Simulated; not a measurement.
# Co2O4H2, PBE +U: a self-consistent calculation at fixed positions

Program: an electronic-structure code (development build), plane waves with its own PAW datasets. The cell matches entry 9009884 of the Crystallography Open Database, at 0.988 times its volume per atom.

## Input

Lengths are in Å, energies in eV and positions fractional. Keys for the starting density, mixing and convergence are left out.

```yaml
crystal:
  lattice:
    - [0.0, 1.63933799, 8.73107181]
    - [2.83942639, 0.0, 0.0]
    - [0.0, -1.63934795, 4.3655359]
  atoms:
    - { symbol: Co, position: [0.0, 0.0, 0.0] }
    - { symbol: Co, position: [0.5, 0.5, 0.0] }
    - { symbol: O, position: [0.4051, 0.0, 0.4051] }
    - { symbol: O, position: [0.9051, 0.5, 0.4051] }
    - { symbol: O, position: [0.0949, 0.5, 0.5949] }
    - { symbol: O, position: [0.5949, 0.0, 0.5949] }
    - { symbol: H, position: [0.0, 0.5, 0.5] }
    - { symbol: H, position: [0.5, 0.0, 0.5] }
kpoints:
  mp_grid: { grid: [4, 6, 7], shift: [0.0, 0.5, 0.0] }
magnetization:
  spin_polarized: true
scf:
  occupations: { method: fermi_dirac }
hamiltonian:
  pseudopotentials: { kind: paw }
  xc: pbe
  hubbard:
    projectors: all-electron-ortho-atomic
    sites:
      - { species: Co, l: d, u_eff: 4.08 }
      - { species: O, l: p, u_eff: 1.38 }
basis:
  ecutwfc: 420
```

## Result

- Free energy: -12545.7406 eV per cell, -1568.2176 eV per atom (its zero depends on the PAW datasets)
- Energy extrapolated to zero smearing: -12545.7406 eV per cell
- Valence electrons: 60
- k-points at the start of the run: 45
- Spin: collinear, with every site's spin moment under 0.01 μB

Electrons near each atom are the smooth valence density's integral over a sphere (radii in Å: Co 1.39, O 0.95, H 0.66). The spheres may overlap, only waves up to 11 Å⁻¹ are summed, and the values aren't ionic charges.

| Atom | Electrons |
|---|---|
| Co 1 | 18.07 |
| Co 2 | 18.07 |
| O 3 | 5.83 |
| O 4 | 5.83 |
| O 5 | 5.83 |
| O 6 | 5.83 |
| H 7 | 0.74 |
| H 8 | 0.74 |

Long-wave Fourier components of the smooth valence density, as its integral over the cell times exp(-iG·r), in electrons:

| h k l | d, Å | Re | Im |
|---|---|---|---|
| 2 0 1 | 4.365 | 31.9 | 0.00 |
| 0 0 1 | 2.417 | 8.74 | 0.00 |
| 1 1 0 | 2.417 | 8.74 | 0.00 |
| 1 -1 0 | 2.417 | 8.74 | 0.00 |
| 2 0 0 | 2.302 | 27.4 | 0.00 |
| 1 1 1 | 2.302 | 27.4 | 0.00 |
| 1 -1 1 | 2.302 | 27.4 | 0.00 |
| 4 0 2 | 2.183 | 8.83 | 0.00 |
| 2 0 2 | 1.966 | 10.8 | 0.00 |
| 3 1 1 | 1.966 | 10.8 | 0.00 |
| 3 -1 1 | 1.966 | 10.8 | 0.00 |
| 3 1 2 | 1.793 | 26.8 | 0.00 |
| 3 -1 2 | 1.793 | 26.8 | 0.00 |
| 4 0 1 | 1.793 | 26.8 | 0.00 |

This state isn't known to be the ground state.
